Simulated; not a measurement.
# O2Mg4Cr4Bi4, PBE +U: a self-consistent calculation at fixed positions

Program: an electronic-structure code (development build), plane waves with its own PAW datasets. The cell is a known structure type with other elements put in, at an estimated volume. It was generated, and needn't be a real material.

## Input

Lengths are in Å, energies in eV and positions fractional. Keys for the starting density, mixing and convergence are left out.

```yaml
crystal:
  lattice:
    - [2.16412242, 3.74836917, 0.0]
    - [-2.16412242, 3.74836917, 0.0]
    - [0.0, 0.0, 18.11049822]
  atoms:
    - { symbol: O, position: [0.3333, 0.3334, 0.75] }
    - { symbol: O, position: [0.6666, 0.6667, 0.25] }
    - { symbol: Mg, position: [0.0, 0.0, 0.0] }
    - { symbol: Mg, position: [0.0, 0.0, 0.5] }
    - { symbol: Cr, position: [0.3333, 0.3334, 0.6499] }
    - { symbol: Cr, position: [0.6666, 0.6667, 0.1499] }
    - { symbol: Cr, position: [0.3333, 0.3334, 0.8501] }
    - { symbol: Cr, position: [0.6667, 0.6667, 0.3501] }
    - { symbol: Bi, position: [0.3333, 0.3334, 0.3883] }
    - { symbol: Bi, position: [0.6666, 0.6667, 0.8883] }
    - { symbol: Bi, position: [0.3333, 0.3334, 0.1117] }
    - { symbol: Bi, position: [0.6667, 0.6667, 0.6117] }
    - { symbol: Mg, position: [0.0, 0.0, 0.25] }
    - { symbol: Mg, position: [0.0, 0.0, 0.75] }
kpoints:
  mp_grid: { grid: [5, 5, 1], shift: [0.0, 0.0, 0.0] }
magnetization:
  spin_polarized: true
scf:
  occupations: { method: fermi_dirac }
hamiltonian:
  pseudopotentials: { kind: paw }
  xc: pbe
  hubbard:
    projectors: all-electron-ortho-atomic
    sites: [{ species: Cr, l: d, u_eff: 6.29 }]
total_charge: 1
basis:
  ecutwfc: 420
```

## Result

- Free energy: -71921.2344 eV per cell, -5137.2310 eV per atom (its zero depends on the PAW datasets)
- Energy extrapolated to zero smearing: -71921.1317 eV per cell
- Valence electrons: 167
- k-points at the start of the run: 13
- Spin: collinear
- Total spin moment of the cell: about 15.1 μB

Electrons near each atom are the smooth valence density's integral over a sphere (radii in Å: O 0.95, Mg 1.40, Cr 1.40, Bi 1.40). The spheres may overlap, only waves up to 11 Å⁻¹ are summed, and the values aren't ionic charges. The spin moments are the program's own, from other spheres that don't overlap.

| Atom | Electrons | Spin moment, μB |
|---|---|---|
| O 1 | 5.76 | -0.14 |
| O 2 | 5.76 | -0.14 |
| Mg 3 | 8.63 | -0.02 |
| Mg 4 | 8.63 | -0.02 |
| Cr 5 | 13.77 | 2.91 |
| Cr 6 | 13.77 | 2.91 |
| Cr 7 | 13.77 | 2.91 |
| Cr 8 | 13.77 | 2.91 |
| Bi 9 | 13.09 | -0.16 |
| Bi 10 | 13.09 | -0.16 |
| Bi 11 | 13.09 | -0.16 |
| Bi 12 | 13.09 | -0.16 |
| Mg 13 | 8.64 | 0.03 |
| Mg 14 | 8.64 | 0.03 |

Long-wave Fourier components of the smooth valence density, as its integral over the cell times exp(-iG·r), in electrons:

| h k l | d, Å | Re | Im |
|---|---|---|---|
| 0 0 2 | 9.055 | -18.7 | 0.00 |
| 0 0 4 | 4.528 | -35.9 | 0.00 |
| 1 0 0 | 3.748 | -15.2 | -0.01 |
| 0 1 0 | 3.748 | -15.2 | 0.01 |
| 1 1 0 | 3.748 | -15.2 | 0.01 |
| 1 0 1 | 3.671 | 16.7 | 0.00 |
| 1 0 -1 | 3.671 | -16.7 | -0.01 |
| 0 1 1 | 3.671 | 16.7 | -0.01 |
| 0 1 -1 | 3.671 | -16.7 | 0.01 |
| 1 1 1 | 3.671 | -16.7 | 0.00 |
| 1 1 -1 | 3.671 | 16.7 | -0.01 |
| 1 0 2 | 3.463 | 8.12 | 0.00 |
| 1 0 -2 | 3.463 | 8.12 | 0.00 |
| 0 1 2 | 3.463 | 8.12 | 0.00 |

A later search on this cell and these settings reached a lower state, so the state above isn't the ground state.
